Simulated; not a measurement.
# Cs2Er6Fe2, PBE +U: a self-consistent calculation at fixed positions

Program: an electronic-structure code (development build), plane waves with its own PAW datasets. The cell is a known structure type with other elements put in, at an estimated volume. It was generated, and needn't be a real material.

## Input

Lengths are in Å, energies in eV and positions fractional. Keys for the starting density, mixing and convergence are left out.

```yaml
crystal:
  lattice:
    - [3.60722319, 6.24789391, 0.0]
    - [-3.60722319, 6.24789391, 0.0]
    - [0.0, 0.0, 6.01369821]
  atoms:
    - { symbol: Cs, position: [0.3333, 0.3334, 0.75] }
    - { symbol: Cs, position: [0.6666, 0.6667, 0.25] }
    - { symbol: Er, position: [0.15754, 0.15754, 0.25] }
    - { symbol: Er, position: [0.84246, 0.31508, 0.75] }
    - { symbol: Er, position: [0.68492, 0.15754, 0.25] }
    - { symbol: Er, position: [0.84246, 0.84246, 0.75] }
    - { symbol: Er, position: [0.15754, 0.68492, 0.25] }
    - { symbol: Er, position: [0.31508, 0.84246, 0.75] }
    - { symbol: Fe, position: [0.0, 0.0, 0.0] }
    - { symbol: Fe, position: [0.0, 0.0, 0.5] }
kpoints:
  mp_grid: { grid: [3, 3, 3], shift: [0.0, 0.0, 0.5] }
magnetization:
  spin_polarized: true
scf:
  occupations: { method: fermi_dirac, width: 0.0298 }
hamiltonian:
  pseudopotentials: { kind: paw }
  xc: pbe
  hubbard:
    projectors: all-electron-ortho-atomic
    sites:
      - { species: Er, l: f, u_eff: 6.06 }
      - { species: Fe, l: d, u_eff: 5.14 }
basis:
  ecutwfc: 420
```

## Result

- Free energy: -92807.7765 eV per cell, -9280.7777 eV per atom (its zero depends on the PAW datasets)
- Energy extrapolated to zero smearing: -92807.7689 eV per cell
- Valence electrons: 182
- k-points at the start of the run: 14 (the crystal's symmetry wasn't imposed)
- Spin: collinear
- Total spin moment of the cell: about -18.2 μB

Electrons near each atom are the smooth valence density's integral over a sphere (radii in Å: Cs 1.40, Er 1.40, Fe 1.40). The spheres may overlap, only waves up to 11 Å⁻¹ are summed, and the values aren't ionic charges. The spin moments are the program's own, from other spheres that don't overlap.

| Atom | Electrons | Spin moment, μB |
|---|---|---|
| Cs 1 | 6.74 | -0.07 |
| Cs 2 | 6.74 | -0.07 |
| Er 3 | 20.06 | -3.16 |
| Er 4 | 20.06 | -3.16 |
| Er 5 | 20.06 | -3.16 |
| Er 6 | 20.06 | -3.16 |
| Er 7 | 20.06 | -3.15 |
| Er 8 | 20.06 | -3.15 |
| Fe 9 | 16.43 | 1.77 |
| Fe 10 | 16.42 | 1.77 |

Long-wave Fourier components of the smooth valence density, as its integral over the cell times exp(-iG·r), in electrons:

| h k l | d, Å | Re | Im |
|---|---|---|---|
| 1 1 0 | 6.248 | 50.3 | 0.00 |
| 0 1 0 | 6.248 | 50.3 | 0.00 |
| 1 0 0 | 6.248 | 50.3 | 0.00 |
| 1 1 1 | 4.333 | 17.4 | 0.00 |
| 1 1 -1 | 4.333 | -17.4 | 0.00 |
| 0 1 1 | 4.333 | -17.4 | 0.00 |
| 0 1 -1 | 4.333 | 17.4 | 0.00 |
| 1 0 1 | 4.333 | -17.4 | 0.00 |
| 1 0 -1 | 4.333 | 17.4 | 0.00 |
| 1 2 0 | 3.607 | 2.45 | 0.00 |
| 2 1 0 | 3.607 | 2.45 | 0.00 |
| 1 -1 0 | 3.607 | 2.45 | 0.00 |
| 2 2 0 | 3.124 | -23.2 | 0.00 |
| 0 2 0 | 3.124 | -23.1 | 0.00 |

This state isn't known to be the ground state. An open f shell has many self-consistent states, and a run often ends in a higher one.
